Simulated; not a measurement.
# Rh3SiLu, PBE with spin-orbit coupling: a self-consistent calculation at fixed positions

Program: an electronic-structure code (development build), plane waves with its own PAW datasets. The cell is a known structure type with other elements put in, then strained and with its atoms displaced. It was generated, and needn't be a real material.

## Input

Lengths are in Å, energies in eV and positions fractional. Keys for the starting density, mixing and convergence are left out.

```yaml
crystal:
  lattice:
    - [4.528169, 0.083865, 0.040332]
    - [0.083865, 4.482416, 0.100421]
    - [0.040332, 0.100421, 4.297524]
  atoms:
    - { symbol: Rh, position: [0.004852, 0.497538, 0.49956], spin: 1, spin_axis: [0.00938, 0.02336, 0.99968] }
    - { symbol: Rh, position: [0.49972, 0.992053, 0.50929], spin: 1, spin_axis: [0.00938, 0.02336, 0.99968] }
    - { symbol: Rh, position: [0.495794, 0.495508, 0.007527], spin: 1, spin_axis: [0.00938, 0.02336, 0.99968] }
    - { symbol: Si, position: [0.516461, 0.508645, 0.497066] }
    - { symbol: Lu, position: [0.991798, 0.999682, 0.996377] }
kpoints:
  mp_grid: { grid: [4, 4, 4], shift: [0.0, 0.0, 0.0] }
magnetization:
  noncollinear: true
  spin_orbit: true
scf:
  occupations: { method: fermi_dirac }
hamiltonian:
  pseudopotentials: { kind: paw_fr }
  xc: pbe
basis:
  ecutwfc: 420
```

## Result

- Free energy: -34602.2966 eV per cell, -6920.4593 eV per atom (its zero depends on the PAW datasets)
- Energy extrapolated to zero smearing: -34602.2805 eV per cell
- Valence electrons: 80
- k-points at the start of the run: 64
- Spin: spinor wavefunctions, with every site's spin moment under 0.01 μB

Electrons near each atom are the smooth valence density's integral over a sphere (radii in Å: Rh 1.40, Si 1.40, Lu 1.40). The spheres may overlap, only waves up to 11 Å⁻¹ are summed, and the values aren't ionic charges.

| Atom | Electrons |
|---|---|
| Rh 1 | 16.38 |
| Rh 2 | 16.41 |
| Rh 3 | 16.53 |
| Si 4 | 5.09 |
| Lu 5 | 22.71 |

Long-wave Fourier components of the smooth valence density, as its integral over the cell times exp(-iG·r), in electrons:

| h k l | d, Å | Re | Im |
|---|---|---|---|
| 1 0 0 | 4.525 | 4.55 | 0.51 |
| 0 1 0 | 4.477 | 4.58 | 0.26 |
| 0 0 1 | 4.294 | 4.66 | 0.53 |
| 1 1 0 | 3.242 | 7.72 | 0.92 |
| 0 1 1 | 3.171 | 7.67 | 0.90 |
| 1 0 1 | 3.142 | 7.56 | 1.12 |
| 1 -1 0 | 3.126 | 7.61 | 1.84 |
| 1 0 -1 | 3.089 | 7.56 | 0.54 |
| 0 1 -1 | 3.031 | 7.56 | -2.33 |
| 1 1 1 | 2.645 | 43.6 | 1.21 |
| 1 -1 -1 | 2.551 | 42.3 | 0.52 |
| 1 1 -1 | 2.533 | 41.9 | 2.38 |
| 1 -1 1 | 2.504 | 41.4 | -0.69 |
| 2 0 0 | 2.263 | 38.1 | 1.34 |

This state isn't known to be the ground state.
